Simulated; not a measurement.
# S6PdTa2, r2SCAN +U: a self-consistent calculation at fixed positions

Program: an electronic-structure code (development build), plane waves with its own PAW datasets. The cell is strained, with displaced atoms. It was generated, and needn't be a real material.

## Input

Lengths are in Å, energies in eV and positions fractional. Keys for the starting density, mixing and convergence are left out.

```yaml
crystal:
  lattice:
    - [-0.043816, 3.247733, 0.026248]
    - [6.022538, -1.702788, -0.078415]
    - [-1.523561, 1.572838, -8.904044]
  atoms:
    - { symbol: S, position: [0.011722, 0.77961, 0.765878] }
    - { symbol: S, position: [0.979705, 0.201305, 0.244723] }
    - { symbol: Pd, position: [0.999252, 0.004076, 0.000201] }
    - { symbol: S, position: [0.766038, 0.687697, 0.134387] }
    - { symbol: S, position: [0.227157, 0.315273, 0.866951] }
    - { symbol: Ta, position: [0.331306, 0.923323, 0.297538] }
    - { symbol: Ta, position: [0.695766, 0.079186, 0.702266] }
    - { symbol: S, position: [0.358153, 0.233502, 0.547979] }
    - { symbol: S, position: [0.663525, 0.773702, 0.45263] }
kpoints:
  mp_grid: { grid: [6, 3, 2], shift: [0.5, 0.0, 0.0] }
magnetization:
  spin_polarized: false
scf:
  occupations: { method: fermi_dirac }
  lower_state_search: "off"
hamiltonian:
  pseudopotentials: { kind: paw }
  xc: r2scan
  hubbard:
    projectors: all-electron-ortho-atomic
    sites: [{ species: Pd, l: d, u_eff: 2.81 }]
basis:
  ecutwfc: 500
```

## Result

- Free energy: -32316.7089 eV per cell, -3590.7454 eV per atom (its zero depends on the PAW datasets)
- Energy extrapolated to zero smearing: -32316.7046 eV per cell
- Valence electrons: 80
- k-points at the start of the run: 18
- Spin: not polarised

Electrons near each atom are the smooth valence density's integral over a sphere (radii in Å: S 1.32, Pd 1.40, Ta 1.40). The spheres may overlap, only waves up to 11 Å⁻¹ are summed, and the values aren't ionic charges.

| Atom | Electrons |
|---|---|
| S 1 | 5.40 |
| S 2 | 5.53 |
| Pd 3 | 17.53 |
| S 4 | 5.43 |
| S 5 | 5.43 |
| Ta 6 | 11.39 |
| Ta 7 | 11.25 |
| S 8 | 5.51 |
| S 9 | 5.53 |

Eigenvalues of the Hubbard occupation matrices (for one spin):

- Pd 3 4d: 0.69 0.95 0.97 0.99 0.99

Long-wave Fourier components of the smooth valence density, as its integral over the cell times exp(-iG·r), in electrons:

| h k l | d, Å | Re | Im |
|---|---|---|---|
| 0 0 1 | 8.932 | 7.62 | -0.06 |
| 0 1 0 | 5.926 | 34.3 | -0.40 |
| 0 1 -1 | 5.335 | -2.32 | 0.71 |
| 0 1 1 | 4.618 | 15.3 | -0.73 |
| 0 0 2 | 4.466 | -2.78 | 0.48 |
| 0 1 -2 | 3.868 | 3.67 | -0.45 |
| 0 1 2 | 3.327 | -1.17 | -0.26 |
| 1 -1 1 | 3.120 | 11.1 | 0.53 |
| 1 -1 0 | 3.093 | 10.9 | 1.14 |
| 1 0 0 | 3.092 | 9.31 | 0.91 |
| 1 0 1 | 3.034 | 11.5 | 0.65 |
| 0 0 3 | 2.977 | 13.3 | 0.17 |
| 0 2 0 | 2.963 | 5.72 | -0.93 |
| 0 2 -1 | 2.953 | 5.88 | -0.22 |

This state isn't known to be the ground state.
